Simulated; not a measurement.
# Ag6Se4Rb2, PBE: a self-consistent calculation at fixed positions

Program: an electronic-structure code (development build), plane waves with its own PAW datasets. The cell is strained, with displaced atoms. It was generated, and needn't be a real material.

## Input

Lengths are in Å, energies in eV and positions fractional. Keys for the starting density, mixing and convergence are left out.

```yaml
crystal:
  lattice:
    - [-0.06009, 4.56495, 0.062404]
    - [8.553936, -2.396015, 0.151116]
    - [3.497627, -0.163556, -8.317125]
  atoms:
    - { symbol: Ag, position: [0.999324, 0.085902, 0.589505] }
    - { symbol: Ag, position: [0.936749, 0.913447, 0.39133] }
    - { symbol: Se, position: [0.491491, 0.060524, 0.7901] }
    - { symbol: Se, position: [0.435964, 0.923729, 0.201275] }
    - { symbol: Ag, position: [0.5956, 0.203529, 0.373453] }
    - { symbol: Ag, position: [0.459453, 0.793198, 0.639099] }
    - { symbol: Ag, position: [0.689803, 0.395455, 0.528485] }
    - { symbol: Ag, position: [0.289705, 0.620988, 0.45627] }
    - { symbol: Se, position: [0.229721, 0.373334, 0.291653] }
    - { symbol: Se, position: [0.751388, 0.581247, 0.693199] }
    - { symbol: Rb, position: [0.067144, 0.305106, 0.928621] }
    - { symbol: Rb, position: [0.850423, 0.707932, 0.045123] }
kpoints:
  mp_grid: { grid: [4, 3, 2], shift: [0.5, 0.0, 0.5] }
magnetization:
  spin_polarized: false
scf:
  occupations: { method: fermi_dirac }
  lower_state_search: "off"
hamiltonian:
  pseudopotentials: { kind: paw }
  xc: pbe
basis:
  ecutwfc: 420
```

## Result

- Free energy: -73957.7624 eV per cell, -6163.1469 eV per atom (its zero depends on the PAW datasets)
- Energy extrapolated to zero smearing: -73957.7544 eV per cell
- Valence electrons: 196
- k-points at the start of the run: 12
- Spin: not polarised

Electrons near each atom are the smooth valence density's integral over a sphere (radii in Å: Ag 1.40, Se 1.40, Rb 1.40). The spheres may overlap, only waves up to 11 Å⁻¹ are summed, and the values aren't ionic charges.

| Atom | Electrons |
|---|---|
| Ag 1 | 17.95 |
| Ag 2 | 17.93 |
| Se 3 | 14.81 |
| Se 4 | 14.84 |
| Ag 5 | 18.08 |
| Ag 6 | 18.03 |
| Ag 7 | 18.06 |
| Ag 8 | 17.98 |
| Se 9 | 14.95 |
| Se 10 | 15.01 |
| Rb 11 | 7.46 |
| Rb 12 | 7.45 |

Long-wave Fourier components of the smooth valence density, as its integral over the cell times exp(-iG·r), in electrons:

| h k l | d, Å | Re | Im |
|---|---|---|---|
| 0 0 1 | 8.387 | -74.1 | -1.49 |
| 0 1 0 | 7.928 | 12.5 | -0.29 |
| 0 1 1 | 7.240 | -3.78 | -0.45 |
| 0 1 -1 | 4.928 | 14.2 | 3.82 |
| 0 1 2 | 4.443 | 8.31 | 1.21 |
| 1 -1 0 | 4.401 | -9.51 | 3.63 |
| 1 0 0 | 4.368 | -22.0 | 6.90 |
| 0 2 1 | 4.235 | 30.8 | 10.9 |
| 0 0 2 | 4.194 | -0.79 | 2.22 |
| 1 -1 -1 | 4.122 | -12.1 | -3.42 |
| 1 0 1 | 3.998 | -15.7 | -12.6 |
| 0 2 0 | 3.964 | 7.16 | 3.36 |
| 1 0 -1 | 3.762 | 23.2 | -3.96 |
| 1 -1 1 | 3.705 | 1.25 | -4.19 |

This state isn't known to be the ground state.
